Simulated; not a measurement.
# HSnTlCa, r2SCAN: a self-consistent calculation at fixed positions

Program: an electronic-structure code (development build), plane waves with its own PAW datasets. The cell is a known structure type with other elements put in, at an estimated volume, with no exact symmetry. It was generated, and needn't be a real material.

## Input

Lengths are in Å, energies in eV and positions fractional. Keys for the starting density, mixing and convergence are left out.

```yaml
crystal:
  lattice:
    - [2.30935577, 3.94648775, -0.05449574]
    - [-2.29164077, 3.93625983, -0.02285569]
    - [-0.03584461, -0.05059282, 5.20190741]
  atoms:
    - { symbol: H, position: [0.669584, 0.667768, 0.964294] }
    - { symbol: Sn, position: [0.345013, 0.318751, 0.446577] }
    - { symbol: Tl, position: [0.656388, 0.68382, 0.624443] }
    - { symbol: Ca, position: [0.018165, 0.990537, 0.996668] }
kpoints:
  mp_grid: { grid: [5, 5, 4], shift: [0.5, 0.5, 0.5] }
magnetization:
  spin_polarized: false
scf:
  occupations: { method: fermi_dirac }
  lower_state_search: "off"
hamiltonian:
  pseudopotentials: { kind: paw }
  xc: r2scan
basis:
  ecutwfc: 500
```

## Result

- Free energy: -19335.4105 eV per cell, -4833.8526 eV per atom (its zero depends on the PAW datasets)
- Energy extrapolated to zero smearing: -19335.4094 eV per cell
- Valence electrons: 38
- k-points at the start of the run: 50
- Spin: not polarised

Electrons near each atom are the smooth valence density's integral over a sphere (radii in Å: H 0.66, Sn 1.40, Tl 1.40, Ca 1.40). The spheres may overlap, only waves up to 11 Å⁻¹ are summed, and the values aren't ionic charges.

| Atom | Electrons |
|---|---|
| H 1 | 0.67 |
| Sn 2 | 12.34 |
| Tl 3 | 11.59 |
| Ca 4 | 8.30 |

Long-wave Fourier components of the smooth valence density, as its integral over the cell times exp(-iG·r), in electrons:

| h k l | d, Å | Re | Im |
|---|---|---|---|
| 0 0 1 | 5.201 | -9.50 | 3.84 |
| 1 0 0 | 3.981 | -4.33 | -1.00 |
| 0 1 0 | 3.966 | -1.54 | 0.08 |
| 1 1 0 | 3.941 | -3.69 | 0.07 |
| 1 0 -1 | 3.195 | 19.7 | 3.50 |
| 1 1 -1 | 3.171 | 5.42 | -2.21 |
| 0 1 1 | 3.157 | 3.42 | 2.70 |
| 0 1 -1 | 3.151 | 18.2 | 4.31 |
| 1 0 1 | 3.128 | 5.96 | 1.10 |
| 1 1 1 | 3.112 | 18.9 | -4.59 |
| 0 0 2 | 2.600 | 11.0 | -0.99 |
| 1 -1 0 | 2.300 | 15.7 | -0.93 |
| 2 1 0 | 2.286 | 15.7 | -0.97 |
| 1 2 0 | 2.277 | 15.6 | -0.05 |

This state isn't known to be the ground state.
